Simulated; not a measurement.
# Sn2Ir2, r2SCAN with spin-orbit coupling: a self-consistent calculation at fixed positions

Program: an electronic-structure code (development build), plane waves with its own PAW datasets. The cell is strained, with displaced atoms. It was generated, and needn't be a real material.

## Input

Lengths are in Å, energies in eV and positions fractional. Keys for the starting density, mixing and convergence are left out.

```yaml
crystal:
  lattice:
    - [1.969605, 3.375715, 0.007222]
    - [-1.98723, 3.385891, -0.016599]
    - [0.033253, -0.007558, 5.523835]
  atoms:
    - { symbol: Sn, position: [0.306922, 0.327636, 0.251016] }
    - { symbol: Sn, position: [0.650893, 0.642352, 0.723991] }
    - { symbol: Ir, position: [0.96283, 0.994963, 0.003967], spin: 1, spin_axis: [0.00602, -0.00137, 0.99998] }
    - { symbol: Ir, position: [0.019042, 0.958581, 0.51626], spin: 1, spin_axis: [0.00602, -0.00137, 0.99998] }
kpoints:
  mp_grid: { grid: [5, 5, 3], shift: [0.5, 0.5, 0.0] }
magnetization:
  noncollinear: true
  spin_orbit: true
scf:
  occupations: { method: gaussian, width: 0.2298 }
hamiltonian:
  pseudopotentials: { kind: paw_fr }
  xc: r2scan
basis:
  ecutwfc: 500
```

## Result

- Free energy: -35905.1980 eV per cell, -8976.2995 eV per atom (its zero depends on the PAW datasets)
- Energy extrapolated to zero smearing: -35905.1860 eV per cell
- Valence electrons: 62
- k-points at the start of the run: 75
- Spin: spinor wavefunctions, with every site's spin moment under 0.01 μB

Electrons near each atom are the smooth valence density's integral over a sphere (radii in Å: Sn 1.40, Ir 1.40). The spheres may overlap, only waves up to 11 Å⁻¹ are summed, and the values aren't ionic charges.

| Atom | Electrons |
|---|---|
| Sn 1 | 12.53 |
| Sn 2 | 12.63 |
| Ir 3 | 16.19 |
| Ir 4 | 16.39 |

Long-wave Fourier components of the smooth valence density, as the integral over the cell of the density times exp(-iG·r), in electrons:

| h k l | d, Å | Re | Im |
|---|---|---|---|
| 0 0 1 | 5.524 | -1.88 | 0.95 |
| 0 1 0 | 3.423 | 12.2 | 2.32 |
| 1 0 0 | 3.407 | 13.6 | 0.12 |
| 1 1 0 | 3.381 | 13.4 | 2.55 |
| 0 1 -1 | 2.925 | 14.6 | -2.74 |
| 1 0 1 | 2.912 | -13.0 | 1.42 |
| 0 1 1 | 2.894 | -12.1 | -3.63 |
| 1 0 -1 | 2.888 | 14.1 | 3.45 |
| 1 1 -1 | 2.887 | -13.1 | -1.47 |
| 1 1 1 | 2.880 | 13.4 | 6.26 |
| 0 0 2 | 2.762 | 3.41 | -4.72 |
| 0 1 -2 | 2.162 | 16.9 | 3.21 |
| 1 0 2 | 2.155 | 19.3 | 1.16 |
| 1 1 -2 | 2.142 | 19.2 | 4.68 |

This state isn't known to be the ground state.
